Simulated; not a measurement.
# S4As4Ni4, a composed functional: a self-consistent calculation at fixed positions

Program: an electronic-structure code (development build), plane waves with its own PAW datasets. The cell is disordered. It was generated, and needn't be a real material.

## Input

Lengths are in Å, energies in eV and positions fractional. Keys for the starting density, mixing and convergence are left out.

```yaml
crystal:
  lattice:
    - [4.821195, 1.455151, -0.913182]
    - [-1.08107, 6.287017, 0.487066]
    - [0.30417, 0.218825, 5.990838]
  atoms:
    - { symbol: S, position: [0.733424, 0.654233, 0.332771] }
    - { symbol: S, position: [0.622997, 0.99798, 0.455516] }
    - { symbol: S, position: [0.526795, 0.258173, 0.135165] }
    - { symbol: S, position: [0.734813, 0.539259, 0.969092] }
    - { symbol: As, position: [0.059258, 0.219812, 0.009539] }
    - { symbol: As, position: [0.076153, 0.89097, 0.301453] }
    - { symbol: As, position: [0.433419, 0.684278, 0.62354] }
    - { symbol: As, position: [0.207348, 0.089152, 0.637729] }
    - { symbol: Ni, position: [0.753872, 0.327499, 0.621319] }
    - { symbol: Ni, position: [0.413876, 0.867826, 0.017165] }
    - { symbol: Ni, position: [0.862192, 0.898945, 0.849913] }
    - { symbol: Ni, position: [0.192792, 0.458523, 0.340906] }
kpoints:
  mp_grid: { grid: [4, 3, 3], shift: [0.5, 0.5, 0.0] }
magnetization:
  spin_polarized: false
scf:
  occupations: { method: cold, width: 0.0585 }
  lower_state_search: "off"
hamiltonian:
  pseudopotentials: { kind: paw }
  xc: { exchange: rpbe, correlation: pbe }
basis:
  ecutwfc: 420
```

## Result

- Free energy: -46441.6979 eV per cell, -3870.1415 eV per atom (its zero depends on the PAW datasets)
- Energy extrapolated to zero smearing: -46441.6973 eV per cell
- Valence electrons: 156
- k-points at the start of the run: 18
- Spin: not polarised

Electrons near each atom are the smooth valence density's integral over a sphere (radii in Å: S 1.32, As 1.40, Ni 1.38). The spheres may overlap, only waves up to 11 Å⁻¹ are summed, and the values aren't ionic charges.

| Atom | Electrons |
|---|---|
| S 1 | 5.47 |
| S 2 | 5.45 |
| S 3 | 5.30 |
| S 4 | 5.45 |
| As 5 | 14.15 |
| As 6 | 14.16 |
| As 7 | 14.11 |
| As 8 | 14.09 |
| Ni 9 | 17.37 |
| Ni 10 | 17.46 |
| Ni 11 | 17.42 |
| Ni 12 | 17.31 |

Long-wave Fourier components of the smooth valence density, as the integral over the cell of the density times exp(-iG·r), in electrons:

| h k l | d, Å | Re | Im |
|---|---|---|---|
| 0 1 0 | 6.317 | 16.8 | 4.02 |
| 0 0 1 | 5.918 | -2.86 | 7.01 |
| 1 0 0 | 5.044 | 9.18 | -10.3 |
| 0 1 1 | 4.597 | 24.1 | 20.0 |
| 1 1 0 | 4.196 | 11.9 | -23.2 |
| 1 0 -1 | 4.117 | 25.4 | 10.4 |
| 0 1 -1 | 4.086 | 17.5 | -4.34 |
| 1 -1 0 | 3.729 | 5.52 | 12.8 |
| 1 0 1 | 3.610 | -19.6 | -3.14 |
| 1 1 -1 | 3.476 | -30.4 | -20.6 |
| 1 -1 -1 | 3.424 | 4.38 | 0.47 |
| 1 1 1 | 3.372 | 5.16 | 3.90 |
| 0 2 0 | 3.159 | -1.40 | 31.5 |
| 0 0 2 | 2.959 | 7.38 | -4.15 |

This state isn't known to be the ground state. Spin polarisation was switched off, and a magnetic state may lie much lower.
